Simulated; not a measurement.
# S4Cs2Pd3, RPBE: a self-consistent calculation at fixed positions

Program: an electronic-structure code (development build), plane waves with its own PAW datasets. The cell matches entry 1534322 of the Crystallography Open Database, at 1.021 times its volume per atom.

## Input

Lengths are in Å, energies in eV and positions fractional. Keys for the starting density, mixing and convergence are left out.

```yaml
crystal:
  lattice:
    - [3.15968867, 7.05957533, 0.0]
    - [3.15968867, -7.05957533, 0.0]
    - [3.16094751, 0.0, -5.34487397]
  atoms:
    - { symbol: S, position: [0.557, 0.771, 0.663] }
    - { symbol: S, position: [0.229, 0.443, 0.337] }
    - { symbol: S, position: [0.443, 0.229, 0.337] }
    - { symbol: S, position: [0.771, 0.557, 0.663] }
    - { symbol: Cs, position: [0.163, 0.837, 0.0] }
    - { symbol: Cs, position: [0.837, 0.163, 0.0] }
    - { symbol: Pd, position: [0.5, 0.5, 0.0] }
    - { symbol: Pd, position: [0.0, 0.0, 0.5] }
    - { symbol: Pd, position: [0.5, 0.5, 0.5] }
kpoints:
  mp_grid: { grid: [4, 4, 4], shift: [0.5, 0.5, 0.0] }
magnetization:
  spin_polarized: false
scf:
  occupations: { method: fermi_dirac }
  lower_state_search: "off"
hamiltonian:
  pseudopotentials: { kind: paw }
  xc: rpbe
basis:
  ecutwfc: 420
```

## Result

- Free energy: -35931.3200 eV per cell, -3992.3689 eV per atom (its zero depends on the PAW datasets)
- Energy extrapolated to zero smearing: -35931.3193 eV per cell
- Valence electrons: 96
- k-points at the start of the run: 22
- Spin: not polarised

Electrons near each atom are the smooth valence density's integral over a sphere (radii in Å: S 1.32, Cs 1.40, Pd 1.40). The spheres may overlap, only waves up to 11 Å⁻¹ are summed, and the values aren't ionic charges.

| Atom | Electrons |
|---|---|
| S 1 | 5.46 |
| S 2 | 5.46 |
| S 3 | 5.46 |
| S 4 | 5.46 |
| Cs 5 | 6.71 |
| Cs 6 | 6.71 |
| Pd 7 | 17.53 |
| Pd 8 | 17.47 |
| Pd 9 | 17.56 |

Long-wave Fourier components of the smooth valence density, as the integral over the cell of the density times exp(-iG·r), in electrons:

| h k l | d, Å | Re | Im |
|---|---|---|---|
| 1 -1 0 | 7.060 | 47.7 | 0.00 |
| 0 0 1 | 5.345 | -13.1 | 0.00 |
| 0 1 1 | 5.077 | -15.8 | 0.00 |
| 1 0 1 | 5.077 | -15.8 | 0.00 |
| 0 1 0 | 5.076 | -16.5 | 0.00 |
| 1 0 0 | 5.076 | -16.5 | 0.00 |
| 1 -1 1 | 4.261 | -20.6 | 0.00 |
| 1 -1 -1 | 4.261 | -20.6 | 0.00 |
| 1 -2 -1 | 3.559 | -18.3 | 0.00 |
| 2 -1 1 | 3.559 | -18.3 | 0.00 |
| 2 -1 0 | 3.559 | -18.0 | 0.00 |
| 1 -2 0 | 3.559 | -18.0 | 0.00 |
| 2 -2 0 | 3.530 | 22.4 | 0.00 |
| 1 1 1 | 3.160 | 5.81 | 0.00 |

This state isn't known to be the ground state.
